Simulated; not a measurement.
# Nd2Co2SiC, PBE +U: a self-consistent calculation at fixed positions

Program: an electronic-structure code (development build), plane waves with its own PAW datasets. The cell is strained, with displaced atoms. It was generated, and needn't be a real material.

## Input

Lengths are in Å, energies in eV and positions fractional. Keys for the starting density, mixing and convergence are left out.

```yaml
crystal:
  lattice:
    - [-1.909373, 2.969276, 4.377077]
    - [3.95573, 0.022728, 0.04565]
    - [1.944191, 3.225698, -4.537038]
  atoms:
    - { symbol: Nd, position: [0.307413, 0.795524, 0.682723] }
    - { symbol: Nd, position: [0.685758, 0.170287, 0.309475] }
    - { symbol: Co, position: [0.802116, 0.488972, 0.818271] }
    - { symbol: Co, position: [0.198487, 0.517096, 0.192895] }
    - { symbol: Si, position: [0.998914, 0.990145, 0.007114] }
    - { symbol: C, position: [0.500789, 0.499362, 0.493976] }
kpoints:
  mp_grid: { grid: [4, 5, 4], shift: [0.0, 0.5, 0.5] }
magnetization:
  spin_polarized: true
scf:
  occupations: { method: fermi_dirac }
hamiltonian:
  pseudopotentials: { kind: paw }
  xc: pbe
  hubbard:
    projectors: all-electron-ortho-atomic
    sites:
      - { species: Co, l: d, u_eff: 5.94 }
      - { species: Nd, l: f, u_eff: 6.73 }
basis:
  ecutwfc: 420
```

## Result

- Free energy: -25794.8066 eV per cell, -4299.1344 eV per atom (its zero depends on the PAW datasets)
- Energy extrapolated to zero smearing: -25794.7639 eV per cell
- Valence electrons: 70
- k-points at the start of the run: 40
- Spin: collinear
- Total spin moment of the cell: about 10.5 μB

Electrons near each atom are the smooth valence density's integral over a sphere (radii in Å: Nd 1.40, Co 1.39, Si 1.40, C 1.06). The spheres may overlap, only waves up to 11 Å⁻¹ are summed, and the values aren't ionic charges. The spin moments are the program's own, from other spheres that don't overlap.

| Atom | Electrons | Spin moment, μB |
|---|---|---|
| Nd 1 | 11.50 | 3.02 |
| Nd 2 | 11.51 | 3.02 |
| Co 3 | 17.00 | 1.70 |
| Co 4 | 17.12 | 1.65 |
| Si 5 | 3.63 | -0.06 |
| C 6 | 3.85 | -0.08 |

Long-wave Fourier components of the smooth valence density, as its integral over the cell times exp(-iG·r), in electrons:

| h k l | d, Å | Re | Im |
|---|---|---|---|
| 0 0 1 | 5.219 | 2.84 | -0.88 |
| 1 0 0 | 4.970 | 1.22 | -0.14 |
| 1 0 -1 | 4.474 | 21.4 | 1.00 |
| 0 1 0 | 3.649 | -22.4 | 1.32 |
| 1 -1 -1 | 3.586 | -22.5 | -2.01 |
| 0 1 1 | 3.351 | -18.5 | -1.38 |
| 1 -1 0 | 3.314 | -21.1 | 0.98 |
| 1 0 1 | 3.094 | -1.88 | 1.38 |
| 1 0 -2 | 2.744 | 19.9 | 0.68 |
| 0 1 -1 | 2.726 | -0.21 | 0.47 |
| 1 -1 -2 | 2.693 | 2.00 | -1.95 |
| 1 1 0 | 2.671 | 5.05 | 1.14 |
| 2 0 -1 | 2.634 | 14.5 | 0.51 |
| 0 0 2 | 2.609 | -21.1 | 0.90 |

This state isn't known to be the ground state. An open f shell has many self-consistent states, and a run often ends in a higher one.
